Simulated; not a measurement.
# Cs4Sn2As4, r2SCAN: a self-consistent calculation at fixed positions

Program: an electronic-structure code (development build), plane waves with its own PAW datasets. The cell matches entry 1008524 of the Crystallography Open Database, at 0.998 times its volume per atom.

## Input

Lengths are in Å, energies in eV and positions fractional. Keys for the starting density, mixing and convergence are left out.

```yaml
crystal:
  lattice:
    - [0.0, 0.0, 6.948929]
    - [7.324209, -3.864236, 3.474464]
    - [7.324209, 3.864236, -3.474464]
  atoms:
    - { symbol: Cs, position: [0.34, 0.0129, 0.6929] }
    - { symbol: Cs, position: [0.66, 0.9871, 0.3071] }
    - { symbol: Cs, position: [0.16, 0.6929, 0.0129] }
    - { symbol: Cs, position: [0.84, 0.3071, 0.9871] }
    - { symbol: Sn, position: [0.25, 0.5, 0.5] }
    - { symbol: Sn, position: [0.75, 0.5, 0.5] }
    - { symbol: As, position: [0.3252, 0.773, 0.4234] }
    - { symbol: As, position: [0.6748, 0.227, 0.5766] }
    - { symbol: As, position: [0.1748, 0.4234, 0.773] }
    - { symbol: As, position: [0.8252, 0.5766, 0.227] }
kpoints:
  mp_grid: { grid: [4, 3, 3], shift: [0.5, 0.0, 0.0] }
magnetization:
  spin_polarized: false
scf:
  occupations: { method: fermi_dirac }
  lower_state_search: "off"
hamiltonian:
  pseudopotentials: { kind: paw }
  xc: r2scan
basis:
  ecutwfc: 500
```

## Result

- Free energy: -54285.1328 eV per cell, -5428.5133 eV per atom (its zero depends on the PAW datasets)
- Energy extrapolated to zero smearing: -54285.1325 eV per cell
- Valence electrons: 124
- k-points at the start of the run: 12
- Spin: not polarised

Electrons near each atom are the smooth valence density's integral over a sphere (radii in Å: Cs 1.40, Sn 1.40, As 1.40). The spheres may overlap, only waves up to 11 Å⁻¹ are summed, and the values aren't ionic charges.

| Atom | Electrons |
|---|---|
| Cs 1 | 6.69 |
| Cs 2 | 6.69 |
| Cs 3 | 6.69 |
| Cs 4 | 6.69 |
| Sn 5 | 12.32 |
| Sn 6 | 12.32 |
| As 7 | 14.08 |
| As 8 | 14.08 |
| As 9 | 14.08 |
| As 10 | 14.08 |

Long-wave Fourier components of the smooth valence density, as its integral over the cell times exp(-iG·r), in electrons:

| h k l | d, Å | Re | Im |
|---|---|---|---|
| 0 1 1 | 7.324 | 35.7 | 0.00 |
| 0 0 1 | 6.835 | -36.2 | 0.00 |
| 0 1 0 | 6.835 | -36.2 | 0.00 |
| 1 1 1 | 4.222 | -25.0 | 0.00 |
| 1 0 -2 | 4.222 | -25.0 | 0.00 |
| 1 2 0 | 4.222 | 25.0 | 0.00 |
| 1 -1 -1 | 4.222 | 25.0 | 0.00 |
| 0 1 2 | 4.128 | -23.5 | 0.00 |
| 0 2 1 | 4.128 | -23.5 | 0.00 |
| 0 1 -1 | 3.864 | -15.5 | 0.00 |
| 0 2 2 | 3.662 | -30.8 | 0.00 |
| 2 1 -1 | 3.474 | 42.1 | 0.00 |
| 0 0 2 | 3.418 | 11.0 | 0.00 |
| 0 2 0 | 3.418 | 11.0 | 0.00 |

This state isn't known to be the ground state.
